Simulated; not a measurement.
# NiHgNa2O2, PBE with spin-orbit coupling: a self-consistent calculation at fixed positions

Program: an electronic-structure code (development build), plane waves with its own PAW datasets. The cell is a known structure type with other elements put in, at an estimated volume. It was generated, and needn't be a real material.

## Input

Lengths are in Å, energies in eV and positions fractional. Keys for the starting density, mixing and convergence are left out.

```yaml
crystal:
  lattice:
    - [0.0, 4.17566377, 0.0]
    - [4.17566377, 0.0, 0.0]
    - [2.08783188, 2.08783188, -5.25504451]
  atoms:
    - { symbol: Ni, position: [0.0, 0.0, 0.0], spin: 2, spin_axis: [0.85782, -0.4154, 0.30264] }
    - { symbol: Hg, position: [0.581, 0.581, 0.838] }
    - { symbol: Na, position: [0.266, 0.766, 0.468] }
    - { symbol: Na, position: [0.766, 0.266, 0.468] }
    - { symbol: O, position: [0.833, 0.833, 0.334] }
    - { symbol: O, position: [0.159, 0.159, 0.682] }
kpoints:
  mp_grid: { grid: [5, 5, 4], shift: [0.0, 0.0, 0.0] }
magnetization:
  noncollinear: true
  spin_orbit: true
scf:
  occupations: { method: gaussian, width: 0.1915 }
hamiltonian:
  pseudopotentials: { kind: paw_fr }
  xc: pbe
basis:
  ecutwfc: 420
```

## Result

- Free energy: -23801.4432 eV per cell, -3966.9072 eV per atom (its zero depends on the PAW datasets)
- Energy extrapolated to zero smearing: -23801.4115 eV per cell
- Valence electrons: 68
- k-points at the start of the run: 100
- Spin: spinor wavefunctions
- Total spin moment of the cell: about (0.1, 0.0, 1.8) μB

Electrons near each atom are the smooth valence density's integral over a sphere (radii in Å: Ni 1.38, Hg 1.40, Na 1.40, O 0.95). The spheres may overlap, only waves up to 11 Å⁻¹ are summed, and the values aren't ionic charges. The spin moments are the program's own, under a smooth weight round each atom that overlaps its neighbours', so an atom can show some of a neighbour's spin and they needn't add up to the total.

| Atom | Electrons | Spin moment (x, y, z), μB |
|---|---|---|
| Ni 1 | 18.53 | 0.04, -0.02, 1.19 |
| Hg 2 | 18.59 | 0.00, 0.00, 0.02 |
| Na 3 | 8.58 | 0.00, 0.00, 0.03 |
| Na 4 | 8.58 | 0.00, 0.00, 0.03 |
| O 5 | 5.69 | 0.01, -0.01, 0.32 |
| O 6 | 5.68 | 0.02, -0.01, 0.49 |

Long-wave Fourier components of the smooth valence density, as its integral over the cell times exp(-iG·r), in electrons:

| h k l | d, Å | Re | Im |
|---|---|---|---|
| 0 0 1 | 5.255 | 4.47 | 11.5 |
| 0 1 0 | 3.881 | 7.23 | 7.45 |
| 1 0 0 | 3.881 | 7.23 | 7.45 |
| 0 1 1 | 3.881 | 7.23 | -7.45 |
| 1 0 1 | 3.881 | 7.23 | -7.45 |
| 1 1 1 | 2.953 | 21.3 | 0.00 |
| 1 -1 0 | 2.953 | 21.3 | 0.00 |
| 0 1 -1 | 2.684 | 3.93 | 10.7 |
| 1 0 -1 | 2.684 | 3.93 | 10.7 |
| 0 1 2 | 2.684 | 3.93 | -10.7 |
| 1 0 2 | 2.684 | 3.93 | -10.7 |
| 0 0 2 | 2.627 | 14.7 | 15.3 |
| 1 1 0 | 2.574 | 26.6 | -11.9 |
| 1 -1 1 | 2.574 | 26.6 | 11.9 |

This state isn't known to be the ground state.
